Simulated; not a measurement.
# Ni, r2SCAN: a self-consistent calculation at fixed positions

Program: an electronic-structure code (development build), plane waves with its own PAW datasets. The system is an isolated atom, molecule or cluster in a periodic box.

## Input

Lengths are in Å, energies in eV and positions fractional. Keys for the starting density, mixing and convergence are left out.

```yaml
crystal:
  lattice:
    - [7.539068, 0.0, 0.0]
    - [0.0, 7.70266, 0.0]
    - [0.0, 0.0, 7.670161]
  atoms:
    - { symbol: Ni, position: [0.5, 0.5, 0.5], spin: 2.0 }
kpoints:
  mp_grid: { grid: [1, 1, 1], shift: [0.0, 0.0, 0.0] }
magnetization:
  spin_polarized: true
scf:
  occupations: { method: fermi_dirac }
hamiltonian:
  pseudopotentials: { kind: paw }
  xc: r2scan
basis:
  ecutwfc: 500
```

## Result

- Free energy: -5840.6917 eV per cell, -5840.6917 eV per atom (its zero depends on the PAW datasets)
- Energy extrapolated to zero smearing: -5840.6784 eV per cell
- Valence electrons: 18
- k-points at the start of the run: 1 (the crystal's symmetry wasn't imposed)
- Spin: collinear
- Total spin moment of the cell: about 2.0 μB

Electrons near each atom are the smooth valence density's integral over a sphere (radii in Å: Ni 1.38). The spheres may overlap, only waves up to 11 Å⁻¹ are summed, and the values aren't ionic charges. The spin moments are the program's own, from other spheres that don't overlap.

| Atom | Electrons | Spin moment, μB |
|---|---|---|
| Ni 1 | 16.70 | 2.00 |

Long-wave Fourier components of the smooth valence density, as its integral over the cell times exp(-iG·r), in electrons:

| h k l | d, Å | Re | Im |
|---|---|---|---|
| 0 1 0 | 7.703 | -17.0 | 0.00 |
| 0 0 1 | 7.670 | -17.0 | 0.00 |
| 1 0 0 | 7.539 | -17.0 | 0.00 |
| 0 1 1 | 5.435 | 16.3 | 0.00 |
| 0 1 -1 | 5.435 | 16.2 | 0.00 |
| 1 1 0 | 5.388 | 16.1 | 0.00 |
| 1 -1 0 | 5.388 | 16.2 | 0.00 |
| 1 0 1 | 5.377 | 16.2 | 0.00 |
| 1 0 -1 | 5.377 | 16.1 | 0.00 |
| 1 1 1 | 4.409 | -15.5 | 0.00 |
| 1 1 -1 | 4.409 | -15.3 | 0.00 |
| 1 -1 1 | 4.409 | -15.5 | 0.00 |
| 1 -1 -1 | 4.409 | -15.5 | 0.00 |
| 0 2 0 | 3.851 | 14.9 | 0.00 |

This state isn't known to be the ground state.
